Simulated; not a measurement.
# Gd2Sb2, r2SCAN: a self-consistent calculation at fixed positions

Program: an electronic-structure code (development build), plane waves with its own PAW datasets. The cell is a known structure type with other elements put in, at an estimated volume. It was generated, and needn't be a real material.

## Input

Lengths are in Å, energies in eV and positions fractional. Keys for the starting density, mixing and convergence are left out.

```yaml
crystal:
  lattice:
    - [3.12602538, 3.12602538, 0.0]
    - [-3.12602538, 3.12602538, 0.0]
    - [0.0, 0.0, 6.25205076]
  atoms:
    - { symbol: Gd, position: [0.0, 0.0, 0.0], spin: 7.0 }
    - { symbol: Gd, position: [0.5, 0.5, 0.5], spin: 7.0 }
    - { symbol: Sb, position: [0.0, 0.0, 0.5] }
    - { symbol: Sb, position: [0.5, 0.5, 0.0] }
kpoints:
  mp_grid: { grid: [4, 4, 3], shift: [0.0, 0.0, 0.5] }
magnetization:
  spin_polarized: true
scf:
  occupations: { method: fermi_dirac, width: 0.068 }
hamiltonian:
  pseudopotentials: { kind: paw }
  xc: r2scan
basis:
  ecutwfc: 500
```

## Result

- Free energy: -31696.0976 eV per cell, -7924.0244 eV per atom (its zero depends on the PAW datasets)
- Energy extrapolated to zero smearing: -31696.0940 eV per cell
- Valence electrons: 66
- k-points at the start of the run: 12
- Spin: collinear
- Total spin moment of the cell: about 14.0 μB

Electrons near each atom are the smooth valence density's integral over a sphere (radii in Å: Gd 1.40, Sb 1.40). The spheres may overlap, only waves up to 11 Å⁻¹ are summed, and the values aren't ionic charges. The spin moments are the program's own, from other spheres that don't overlap.

| Atom | Electrons | Spin moment, μB |
|---|---|---|
| Gd 1 | 15.62 | 7.04 |
| Gd 2 | 15.62 | 7.04 |
| Sb 3 | 13.33 | -0.10 |
| Sb 4 | 13.33 | -0.10 |

Long-wave Fourier components of the smooth valence density, as its integral over the cell times exp(-iG·r), in electrons:

| h k l | d, Å | Re | Im |
|---|---|---|---|
| 1 0 1 | 3.610 | 3.19 | 0.00 |
| 1 0 -1 | 3.610 | 3.19 | 0.00 |
| 0 1 1 | 3.610 | 3.19 | 0.00 |
| 0 1 -1 | 3.610 | 3.19 | 0.00 |
| 0 0 2 | 3.126 | 39.8 | 0.00 |
| 1 1 0 | 3.126 | 39.9 | 0.00 |
| 1 -1 0 | 3.126 | 39.9 | 0.00 |
| 0 2 0 | 2.210 | 28.1 | 0.00 |
| 1 1 2 | 2.210 | 28.1 | 0.00 |
| 1 1 -2 | 2.210 | 28.1 | 0.00 |
| 1 -1 2 | 2.210 | 28.1 | 0.00 |
| 1 -1 -2 | 2.210 | 28.1 | 0.00 |
| 2 0 0 | 2.210 | 28.1 | 0.00 |
| 2 -1 1 | 1.885 | 1.19 | 0.00 |

This state isn't known to be the ground state.
